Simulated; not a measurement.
# C, a composed functional: a self-consistent calculation at fixed positions

Program: an electronic-structure code (development build), plane waves with its own PAW datasets. The system is an isolated atom, molecule or cluster in a periodic box.

## Input

Lengths are in Å, energies in eV and positions fractional. Keys for the starting density, mixing and convergence are left out.

```yaml
crystal:
  lattice:
    - [10.186889, 0.0, 0.0]
    - [0.0, 10.3247, 0.0]
    - [0.0, 0.0, 10.321962]
  atoms:
    - { symbol: C, position: [0.142811, 0.016626, 0.21424] }
kpoints:
  mp_grid: { grid: [1, 1, 1], shift: [0.0, 0.0, 0.0] }
magnetization:
  spin_polarized: false
scf:
  occupations: { method: fermi_dirac }
  lower_state_search: "off"
hamiltonian:
  pseudopotentials: { kind: paw }
  xc: { exchange: r2scan, correlation: pbesol }
basis:
  ecutwfc: 500
```

## Result

- Free energy: -242.8382 eV per cell, -242.8382 eV per atom (its zero depends on the PAW datasets)
- Energy extrapolated to zero smearing: -242.6473 eV per cell
- Valence electrons: 4
- k-points at the start of the run: 1
- Spin: not polarised

Electrons near each atom are the smooth valence density's integral over a sphere (radii in Å: C 1.06). The spheres may overlap, only waves up to 11 Å⁻¹ are summed, and the values aren't ionic charges.

| Atom | Electrons |
|---|---|
| C 1 | 2.86 |

Long-wave Fourier components of the smooth valence density, as its integral over the cell times exp(-iG·r), in electrons:

| h k l | d, Å | Re | Im |
|---|---|---|---|
| 0 1 0 | 10.325 | 3.75 | -0.39 |
| 0 0 1 | 10.322 | 0.84 | -3.67 |
| 1 0 0 | 10.187 | 2.34 | -2.94 |
| 0 1 1 | 7.300 | 0.42 | -3.52 |
| 0 1 -1 | 7.300 | 1.15 | 3.36 |
| 1 1 0 | 7.252 | 1.91 | -2.98 |
| 1 -1 0 | 7.252 | 2.49 | -2.52 |
| 1 0 1 | 7.250 | -2.21 | -2.77 |
| 1 0 -1 | 7.250 | 3.19 | 1.54 |
| 1 1 1 | 5.934 | -2.34 | -2.38 |
| 1 1 -1 | 5.934 | 3.15 | 1.13 |
| 1 -1 1 | 5.934 | -1.80 | -2.82 |
| 1 -1 -1 | 5.934 | 2.84 | 1.76 |
| 0 2 0 | 5.162 | 3.10 | -0.66 |

A later search on this cell and these settings reached a state 32 meV per atom lower, so the state above isn't the ground state.
